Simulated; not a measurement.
# Au2Cr4O8, PBE +U: a self-consistent calculation at fixed positions

Program: an electronic-structure code (development build), plane waves with its own PAW datasets. The cell is a known structure type with other elements put in, at an estimated volume. It was generated, and needn't be a real material.

## Input

Lengths are in Å, energies in eV and positions fractional. Keys for the starting density, mixing and convergence are left out.

```yaml
crystal:
  lattice:
    - [0.0, 4.22826453, 4.22826453]
    - [4.22826453, 0.0, 4.22826453]
    - [4.22826453, 4.22826453, 0.0]
  atoms:
    - { symbol: Au, position: [0.125, 0.125, 0.125] }
    - { symbol: Au, position: [0.875, 0.875, 0.875] }
    - { symbol: Cr, position: [0.5, 0.5, 0.5] }
    - { symbol: Cr, position: [0.0, 0.5, 0.5] }
    - { symbol: Cr, position: [0.5, 0.5, 0.0] }
    - { symbol: Cr, position: [0.5, 0.0, 0.5] }
    - { symbol: O, position: [0.2666, 0.2666, 0.2666] }
    - { symbol: O, position: [0.2998, 0.7334, 0.7334] }
    - { symbol: O, position: [0.2666, 0.2666, 0.7002] }
    - { symbol: O, position: [0.7334, 0.2998, 0.7334] }
    - { symbol: O, position: [0.7002, 0.2666, 0.2666] }
    - { symbol: O, position: [0.7334, 0.7334, 0.7334] }
    - { symbol: O, position: [0.2666, 0.7002, 0.2666] }
    - { symbol: O, position: [0.7334, 0.7334, 0.2998] }
kpoints:
  mp_grid: { grid: [4, 4, 4], shift: [0.0, 0.0, 0.0] }
magnetization:
  spin_polarized: true
scf:
  occupations: { method: fermi_dirac }
hamiltonian:
  pseudopotentials: { kind: paw }
  xc: pbe
  hubbard:
    projectors: all-electron-ortho-atomic
    sites: [{ species: Cr, l: d, u_eff: 1.66 }]
basis:
  ecutwfc: 420
```

## Result

- Free energy: -44342.2735 eV per cell, -3167.3053 eV per atom (its zero depends on the PAW datasets)
- Energy extrapolated to zero smearing: -44342.1673 eV per cell
- Valence electrons: 142
- k-points at the start of the run: 8
- Spin: collinear
- Total spin moment of the cell: about 10.1 μB

Electrons near each atom are the smooth valence density's integral over a sphere (radii in Å: Au 1.40, Cr 1.40, O 0.95). The spheres may overlap, only waves up to 11 Å⁻¹ are summed, and the values aren't ionic charges. The spin moments are the program's own, from other spheres that don't overlap.

| Atom | Electrons | Spin moment, μB |
|---|---|---|
| Au 1 | 18.05 | -0.28 |
| Au 2 | 18.05 | -0.28 |
| Cr 3 | 14.15 | 2.35 |
| Cr 4 | 14.15 | 2.35 |
| Cr 5 | 14.15 | 2.35 |
| Cr 6 | 14.15 | 2.35 |
| O 7 | 5.76 | -0.09 |
| O 8 | 5.76 | -0.09 |
| O 9 | 5.76 | -0.09 |
| O 10 | 5.76 | -0.09 |
| O 11 | 5.76 | -0.09 |
| O 12 | 5.76 | -0.09 |
| O 13 | 5.76 | -0.09 |
| O 14 | 5.76 | -0.09 |

Long-wave Fourier components of the smooth valence density, as its integral over the cell times exp(-iG·r), in electrons:

| h k l | d, Å | Re | Im |
|---|---|---|---|
| 0 0 1 | 4.882 | -7.99 | 0.00 |
| 0 1 0 | 4.882 | -7.99 | 0.00 |
| 1 0 0 | 4.882 | -7.99 | 0.00 |
| 1 1 1 | 4.882 | 7.99 | 0.00 |
| 0 1 -1 | 2.990 | 24.9 | 0.00 |
| 1 0 -1 | 2.990 | 24.9 | 0.00 |
| 1 1 2 | 2.990 | -24.9 | 0.00 |
| 1 2 1 | 2.990 | -24.9 | 0.00 |
| 1 -1 0 | 2.990 | 24.9 | 0.00 |
| 2 1 1 | 2.990 | -24.9 | 0.00 |
| 0 1 2 | 2.550 | -28.9 | 0.00 |
| 0 2 1 | 2.550 | -28.9 | 0.00 |
| 1 0 2 | 2.550 | -28.9 | 0.00 |
| 1 1 -1 | 2.550 | 28.9 | 0.00 |

This state isn't known to be the ground state.
